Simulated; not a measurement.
# AlS4, revPBE: a self-consistent calculation at fixed positions

Program: an electronic-structure code (development build), plane waves with its own PAW datasets. The system is an isolated atom, molecule or cluster in a periodic box.

## Input

Lengths are in Å, energies in eV and positions fractional. Keys for the starting density, mixing and convergence are left out.

```yaml
crystal:
  lattice:
    - [10.308754, 0.0, 0.0]
    - [0.0, 10.628701, 0.0]
    - [0.0, 0.0, 10.582452]
  atoms:
    - { symbol: Al, position: [0.501389163, 0.479271149, 0.516476863] }
    - { symbol: S, position: [0.561639557, 0.641554402, 0.533808487] }
    - { symbol: S, position: [0.630429542, 0.358445598, 0.542744277] }
    - { symbol: S, position: [0.435122499, 0.458594626, 0.360012134] }
    - { symbol: S, position: [0.369570458, 0.441489492, 0.639987866] }
kpoints:
  mp_grid: { grid: [1, 1, 1], shift: [0.0, 0.0, 0.0] }
magnetization:
  spin_polarized: false
scf:
  occupations: { method: gaussian, width: 0.0923 }
  lower_state_search: "off"
hamiltonian:
  pseudopotentials: { kind: paw }
  xc: revpbe
total_charge: 1
basis:
  ecutwfc: 420
```

## Result

- Free energy: -4142.4352 eV per cell, -828.4870 eV per atom (its zero depends on the PAW datasets)
- Energy extrapolated to zero smearing: -4142.4352 eV per cell
- Valence electrons: 26
- k-points at the start of the run: 1
- Spin: not polarised

Electrons near each atom are the smooth valence density's integral over a sphere (radii in Å: Al 1.40, S 1.32). The spheres may overlap, only waves up to 11 Å⁻¹ are summed, and the values aren't ionic charges.

| Atom | Electrons |
|---|---|
| Al 1 | 5.30 |
| S 2 | 5.14 |
| S 3 | 5.11 |
| S 4 | 5.17 |
| S 5 | 5.06 |

Long-wave Fourier components of the smooth valence density, as its integral over the cell times exp(-iG·r), in electrons:

| h k l | d, Å | Re | Im |
|---|---|---|---|
| 0 1 0 | 10.629 | -19.7 | -3.67 |
| 0 0 1 | 10.582 | -20.0 | 2.84 |
| 1 0 0 | 10.309 | -19.9 | -0.07 |
| 0 1 1 | 7.499 | 15.3 | 0.61 |
| 0 1 -1 | 7.499 | 14.0 | 3.85 |
| 1 1 0 | 7.400 | 14.7 | 3.60 |
| 1 -1 0 | 7.400 | 15.6 | 0.06 |
| 1 0 1 | 7.384 | 15.3 | -3.04 |
| 1 0 -1 | 7.384 | 15.5 | -0.60 |
| 1 1 1 | 6.064 | -11.8 | -0.55 |
| 1 1 -1 | 6.064 | -11.2 | -1.07 |
| 1 -1 1 | 6.064 | -11.5 | 1.41 |
| 1 -1 -1 | 6.064 | -11.0 | 0.23 |
| 0 2 0 | 5.314 | 7.23 | 5.68 |

This state isn't known to be the ground state.
